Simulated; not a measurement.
# Os2Si2Sm, PBE: a self-consistent calculation at fixed positions

Program: an electronic-structure code (development build), plane waves with its own PAW datasets. The cell matches entry 1538223 of the Crystallography Open Database, at 1.009 times its volume per atom.

## Input

Lengths are in Å, energies in eV and positions fractional. Keys for the starting density, mixing and convergence are left out.

```yaml
crystal:
  lattice:
    - [0.0, 4.161592, 0.0]
    - [4.161592, 0.0, 0.0]
    - [2.080796, 2.080796, -4.920989]
  atoms:
    - { symbol: Os, position: [0.75, 0.25, 0.5] }
    - { symbol: Os, position: [0.25, 0.75, 0.5] }
    - { symbol: Si, position: [0.375, 0.375, 0.25] }
    - { symbol: Si, position: [0.625, 0.625, 0.75] }
    - { symbol: Sm, position: [0.0, 0.0, 0.0] }
kpoints:
  mp_grid: { grid: [5, 5, 4], shift: [0.0, 0.0, 0.0] }
magnetization:
  spin_polarized: false
scf:
  occupations: { method: fermi_dirac }
  lower_state_search: "off"
hamiltonian:
  pseudopotentials: { kind: paw }
  xc: pbe
basis:
  ecutwfc: 420
```

## Result

- Free energy: -32284.2008 eV per cell, -6456.8402 eV per atom (its zero depends on the PAW datasets)
- Energy extrapolated to zero smearing: -32283.8325 eV per cell
- Valence electrons: 56
- k-points at the start of the run: 33
- Spin: not polarised

Electrons near each atom are the smooth valence density's integral over a sphere (radii in Å: Os 1.40, Si 1.40, Sm 1.40). The spheres may overlap, only waves up to 11 Å⁻¹ are summed, and the values aren't ionic charges.

| Atom | Electrons |
|---|---|
| Os 1 | 15.07 |
| Os 2 | 15.07 |
| Si 3 | 4.04 |
| Si 4 | 4.04 |
| Sm 5 | 13.71 |

Long-wave Fourier components of the smooth valence density, as its integral over the cell times exp(-iG·r), in electrons:

| h k l | d, Å | Re | Im |
|---|---|---|---|
| 0 0 1 | 4.921 | -13.4 | 0.00 |
| 0 1 0 | 3.833 | 8.02 | 0.00 |
| 0 1 1 | 3.833 | 8.02 | 0.00 |
| 1 0 0 | 3.833 | 8.02 | 0.00 |
| 1 0 1 | 3.833 | 8.02 | 0.00 |
| 1 1 1 | 2.943 | -7.31 | 0.00 |
| 1 -1 0 | 2.943 | -7.31 | 0.00 |
| 0 1 2 | 2.576 | 8.23 | 0.00 |
| 0 1 -1 | 2.576 | 8.23 | 0.00 |
| 1 0 2 | 2.576 | 8.23 | 0.00 |
| 1 0 -1 | 2.576 | 8.23 | 0.00 |
| 1 1 0 | 2.526 | 21.9 | 0.00 |
| 1 1 2 | 2.526 | 21.9 | 0.00 |
| 1 -1 1 | 2.526 | 21.9 | 0.00 |

This state isn't known to be the ground state.
